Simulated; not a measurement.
# Hf4Au2, PBEsol: a self-consistent calculation at fixed positions

Program: an electronic-structure code (development build), plane waves with its own PAW datasets. The cell is strained, with displaced atoms. It was generated, and needn't be a real material.

## Input

Lengths are in Å, energies in eV and positions fractional. Keys for the starting density, mixing and convergence are left out.

```yaml
crystal:
  lattice:
    - [-0.036906, 6.412403, 0.080191]
    - [3.210203, -0.018453, 0.080269]
    - [1.451709, 1.521861, -5.776847]
  atoms:
    - { symbol: Hf, position: [0.169457, 0.357167, 0.330176] }
    - { symbol: Hf, position: [0.654627, 0.308676, 0.341649] }
    - { symbol: Hf, position: [0.363687, 0.664536, 0.666126] }
    - { symbol: Hf, position: [0.853904, 0.736211, 0.681983] }
    - { symbol: Au, position: [0.96192, 0.010969, 0.00242] }
    - { symbol: Au, position: [0.461822, 0.019538, 0.029861] }
kpoints:
  mp_grid: { grid: [3, 6, 3], shift: [0.5, 0.0, 0.0] }
magnetization:
  spin_polarized: false
scf:
  occupations: { method: fermi_dirac }
  lower_state_search: "off"
hamiltonian:
  pseudopotentials: { kind: paw }
  xc: pbesol
basis:
  ecutwfc: 420
```

## Result

- Free energy: -88408.0566 eV per cell, -14734.6761 eV per atom (its zero depends on the PAW datasets)
- Energy extrapolated to zero smearing: -88408.0120 eV per cell
- Valence electrons: 142
- k-points at the start of the run: 28
- Spin: not polarised

Electrons near each atom are the smooth valence density's integral over a sphere (radii in Å: Hf 1.40, Au 1.40). The spheres may overlap, only waves up to 11 Å⁻¹ are summed, and the values aren't ionic charges.

| Atom | Electrons |
|---|---|
| Hf 1 | 24.06 |
| Hf 2 | 24.11 |
| Hf 3 | 24.07 |
| Hf 4 | 24.08 |
| Au 5 | 18.00 |
| Au 6 | 18.01 |

Long-wave Fourier components of the smooth valence density, as its integral over the cell times exp(-iG·r), in electrons:

| h k l | d, Å | Re | Im |
|---|---|---|---|
| 1 0 0 | 6.222 | -2.97 | -0.24 |
| 0 0 1 | 5.830 | -12.0 | -1.96 |
| 1 0 1 | 4.886 | -0.18 | 3.95 |
| 1 0 -1 | 3.818 | 6.69 | -2.53 |
| 0 1 0 | 3.132 | -4.01 | 0.17 |
| 2 0 0 | 3.111 | -1.60 | 14.3 |
| 2 0 1 | 3.071 | -24.2 | 16.4 |
| 0 1 1 | 3.054 | -17.6 | 1.82 |
| 1 0 2 | 2.926 | -3.18 | 3.76 |
| 0 0 2 | 2.915 | -13.4 | -2.24 |
| 1 -1 0 | 2.873 | 4.24 | 5.74 |
| 1 1 1 | 2.814 | -3.39 | -0.98 |
| 1 1 0 | 2.729 | 2.01 | 12.9 |
| 1 -1 -1 | 2.674 | 2.05 | -13.9 |

This state isn't known to be the ground state.
